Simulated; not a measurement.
# CrN2H, a composed functional: a self-consistent calculation at fixed positions

Program: an electronic-structure code (development build), plane waves with its own PAW datasets. The cell is a known structure type with other elements put in, at an estimated volume. It was generated, and needn't be a real material.

## Input

Lengths are in Å, energies in eV and positions fractional. Keys for the starting density, mixing and convergence are left out.

```yaml
crystal:
  lattice:
    - [2.94979294, 0.0, 0.0]
    - [-1.47489647, 2.55460008, 0.0]
    - [-1.47489647, 0.8515337, 4.60073701]
  atoms:
    - { symbol: Cr, position: [0.0, 0.0, 0.0] }
    - { symbol: "N", position: [0.4051, 0.5949, 0.2153] }
    - { symbol: "N", position: [0.5949, 0.4051, 0.7847] }
    - { symbol: H, position: [0.5, 0.5, 0.5] }
kpoints:
  mp_grid: { grid: [7, 7, 4], shift: [0.5, 0.5, 0.5] }
magnetization:
  spin_polarized: false
scf:
  occupations: { method: fermi_dirac, width: 0.0983 }
  lower_state_search: "off"
hamiltonian:
  pseudopotentials: { kind: paw }
  xc: { exchange: rpbe, correlation: pbe }
basis:
  ecutwfc: 420
```

## Result

- Free energy: -4168.7433 eV per cell, -1042.1858 eV per atom (its zero depends on the PAW datasets)
- Energy extrapolated to zero smearing: -4168.6863 eV per cell
- Valence electrons: 25
- k-points at the start of the run: 56
- Spin: not polarised

Electrons near each atom are the smooth valence density's integral over a sphere (radii in Å: Cr 1.40, N 1.02, H 0.66). The spheres may overlap, only waves up to 11 Å⁻¹ are summed, and the values aren't ionic charges.

| Atom | Electrons |
|---|---|
| Cr 1 | 14.47 |
| N 2 | 4.92 |
| N 3 | 4.92 |
| H 4 | 0.72 |

Long-wave Fourier components of the smooth valence density, as its integral over the cell times exp(-iG·r), in electrons:

| h k l | d, Å | Re | Im |
|---|---|---|---|
| 0 0 1 | 4.601 | 12.5 | 0.00 |
| 0 1 0 | 2.512 | 2.96 | 0.00 |
| 1 0 0 | 2.512 | 2.96 | 0.00 |
| 1 -1 -1 | 2.512 | 2.96 | 0.00 |
| 0 1 1 | 2.396 | 10.2 | 0.00 |
| 1 0 -1 | 2.396 | 10.2 | 0.00 |
| 1 -1 0 | 2.396 | 10.2 | 0.00 |
| 0 0 2 | 2.300 | 3.25 | 0.00 |
| 0 1 -1 | 2.053 | 3.95 | 0.00 |
| 1 0 1 | 2.053 | 3.95 | 0.00 |
| 1 -1 -2 | 2.053 | 3.95 | 0.00 |
| 0 1 2 | 1.875 | 9.34 | 0.00 |
| 1 0 -2 | 1.875 | 9.34 | 0.00 |
| 1 -1 1 | 1.875 | 9.34 | 0.00 |

This state isn't known to be the ground state.
